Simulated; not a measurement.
# Cu4AgLu, a composed functional: a self-consistent calculation at fixed positions

Program: an electronic-structure code (development build), plane waves with its own PAW datasets. The cell is a known structure type with other elements put in, at an estimated volume. It was generated, and needn't be a real material.

## Input

Lengths are in Å, energies in eV and positions fractional. Keys for the starting density, mixing and convergence are left out.

```yaml
crystal:
  lattice:
    - [0.0, 3.545118, 3.545118]
    - [3.545118, 0.0, 3.545118]
    - [3.545118, 3.545118, 0.0]
  atoms:
    - { symbol: Cu, position: [0.37413, 0.37413, 0.37413] }
    - { symbol: Cu, position: [0.87761, 0.37413, 0.37413] }
    - { symbol: Cu, position: [0.37413, 0.37413, 0.87761] }
    - { symbol: Cu, position: [0.37413, 0.87761, 0.37413] }
    - { symbol: Ag, position: [0.0, 0.0, 0.0] }
    - { symbol: Lu, position: [0.75, 0.75, 0.75] }
kpoints:
  mp_grid: { grid: [3, 3, 3], shift: [0, 0, 0] }
magnetization:
  spin_polarized: false
scf:
  occupations: { method: cold, width: 0.0946 }
hamiltonian:
  pseudopotentials: { kind: paw }
  xc:
    exchange: pbe
    correlation: pbe
    exx: { coeff: 0.156, omega: 0.144 }
basis:
  ecutwfc: 420
```

## Result

The hybrid ran on the mesh above. Its free energy and density were then corrected to a 5×5×5 mesh, by adding the change that a PBE run showed between the two meshes.

- Free energy: -48824.0043 eV per cell, -8137.3340 eV per atom (its zero depends on the PAW datasets)
- Valence electrons: 120
- k-points at the start of the run: 4
- Spin: not polarised

Electrons near each atom are the smooth valence density's integral over a sphere (radii in Å: Cu 1.40, Ag 1.40, Lu 1.40). The spheres may overlap, only waves up to 11 Å⁻¹ are summed, and the values aren't ionic charges.

| Atom | Electrons |
|---|---|
| Cu 1 | 18.72 |
| Cu 2 | 18.72 |
| Cu 3 | 18.72 |
| Cu 4 | 18.72 |
| Ag 5 | 17.96 |
| Lu 6 | 22.71 |

Long-wave Fourier components of the smooth valence density, as its integral over the cell times exp(-iG·r), in electrons:

| h k l | d, Å | Re | Im |
|---|---|---|---|
| 0 1 0 | 4.093 | -7.64 | -3.57 |
| 1 0 0 | 4.093 | -7.64 | -3.57 |
| 0 0 1 | 4.093 | -7.64 | -3.57 |
| 1 1 1 | 4.093 | -7.64 | 3.57 |
| 1 1 0 | 3.545 | -5.32 | 0.00 |
| 0 1 1 | 3.545 | -5.32 | 0.00 |
| 1 0 1 | 3.545 | -5.32 | 0.00 |
| 1 -1 0 | 2.507 | 26.1 | 0.00 |
| 0 1 -1 | 2.507 | 26.1 | 0.00 |
| 1 0 -1 | 2.507 | 26.1 | 0.00 |
| 1 2 1 | 2.507 | 26.1 | 0.00 |
| 2 1 1 | 2.507 | 26.1 | 0.00 |
| 1 1 2 | 2.507 | 26.1 | 0.00 |
| 0 2 1 | 2.138 | 26.1 | -30.2 |

This state isn't known to be the ground state.
